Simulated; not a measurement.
# PbO6Li8, r2SCAN: a self-consistent calculation at fixed positions

Program: an electronic-structure code (development build), plane waves with its own PAW datasets. The cell matches entry 1525399 of the Crystallography Open Database, at 1.025 times its volume per atom.

## Input

Lengths are in Å, energies in eV and positions fractional. Keys for the starting density, mixing and convergence are left out.

```yaml
crystal:
  lattice:
    - [5.588733, 0.0, 0.0]
    - [-2.794366, 4.839986, 0.0]
    - [0.0, -3.226654, 5.252985]
  atoms:
    - { symbol: Pb, position: [0.0, 0.0, 0.0] }
    - { symbol: O, position: [0.3975, 0.154, 0.2505] }
    - { symbol: O, position: [0.0965, 0.494, 0.2505] }
    - { symbol: O, position: [0.7565, 0.853, 0.2505] }
    - { symbol: O, position: [0.6025, 0.846, 0.7495] }
    - { symbol: O, position: [0.9035, 0.506, 0.7495] }
    - { symbol: O, position: [0.2435, 0.147, 0.7495] }
    - { symbol: Li, position: [0.3506, 0.7012, 0.0518] }
    - { symbol: Li, position: [0.6494, 0.2988, 0.9482] }
    - { symbol: Li, position: [0.4929, 0.5958, 0.3597] }
    - { symbol: Li, position: [0.7639, 0.2568, 0.3597] }
    - { symbol: Li, position: [0.1029, 0.8668, 0.3597] }
    - { symbol: Li, position: [0.5071, 0.4042, 0.6403] }
    - { symbol: Li, position: [0.2361, 0.7432, 0.6403] }
    - { symbol: Li, position: [0.8971, 0.1332, 0.6403] }
kpoints:
  mp_grid: { grid: [4, 5, 4], shift: [0.5, 0.5, 0.5] }
magnetization:
  spin_polarized: false
scf:
  occupations: { method: fermi_dirac }
  lower_state_search: "off"
hamiltonian:
  pseudopotentials: { kind: paw }
  xc: r2scan
basis:
  ecutwfc: 500
```

## Result

- Free energy: -16985.4147 eV per cell, -1132.3610 eV per atom (its zero depends on the PAW datasets)
- Energy extrapolated to zero smearing: -16985.4147 eV per cell
- Valence electrons: 74
- k-points at the start of the run: 40
- Spin: not polarised

Electrons near each atom are the smooth valence density's integral over a sphere (radii in Å: Pb 1.40, O 0.95, Li 1.40). The spheres may overlap, only waves up to 11 Å⁻¹ are summed, and the values aren't ionic charges.

| Atom | Electrons |
|---|---|
| Pb 1 | 12.11 |
| O 2 | 5.70 |
| O 3 | 5.70 |
| O 4 | 5.70 |
| O 5 | 5.70 |
| O 6 | 5.70 |
| O 7 | 5.70 |
| Li 8 | 2.99 |
| Li 9 | 2.99 |
| Li 10 | 3.80 |
| Li 11 | 3.80 |
| Li 12 | 3.80 |
| Li 13 | 3.80 |
| Li 14 | 3.80 |
| Li 15 | 3.80 |

Long-wave Fourier components of the smooth valence density, as its integral over the cell times exp(-iG·r), in electrons:

| h k l | d, Å | Re | Im |
|---|---|---|---|
| 0 0 1 | 5.253 | 6.11 | 0.00 |
| 0 1 -1 | 4.627 | 7.68 | 0.00 |
| 1 0 0 | 4.627 | 7.68 | 0.00 |
| 1 -1 0 | 4.627 | 7.68 | 0.00 |
| 0 1 0 | 4.124 | 9.21 | 0.00 |
| 1 0 -1 | 4.124 | 9.21 | 0.00 |
| 1 -1 1 | 4.124 | 9.21 | 0.00 |
| 0 1 -2 | 3.055 | 4.11 | 0.00 |
| 1 0 1 | 3.055 | 4.11 | 0.00 |
| 1 -1 -1 | 3.055 | 4.11 | 0.00 |
| 1 1 -1 | 2.794 | -7.70 | 0.00 |
| 1 -2 1 | 2.794 | -7.70 | 0.00 |
| 2 -1 0 | 2.794 | -7.70 | 0.00 |
| 0 1 1 | 2.641 | 7.33 | 0.00 |

This state isn't known to be the ground state.
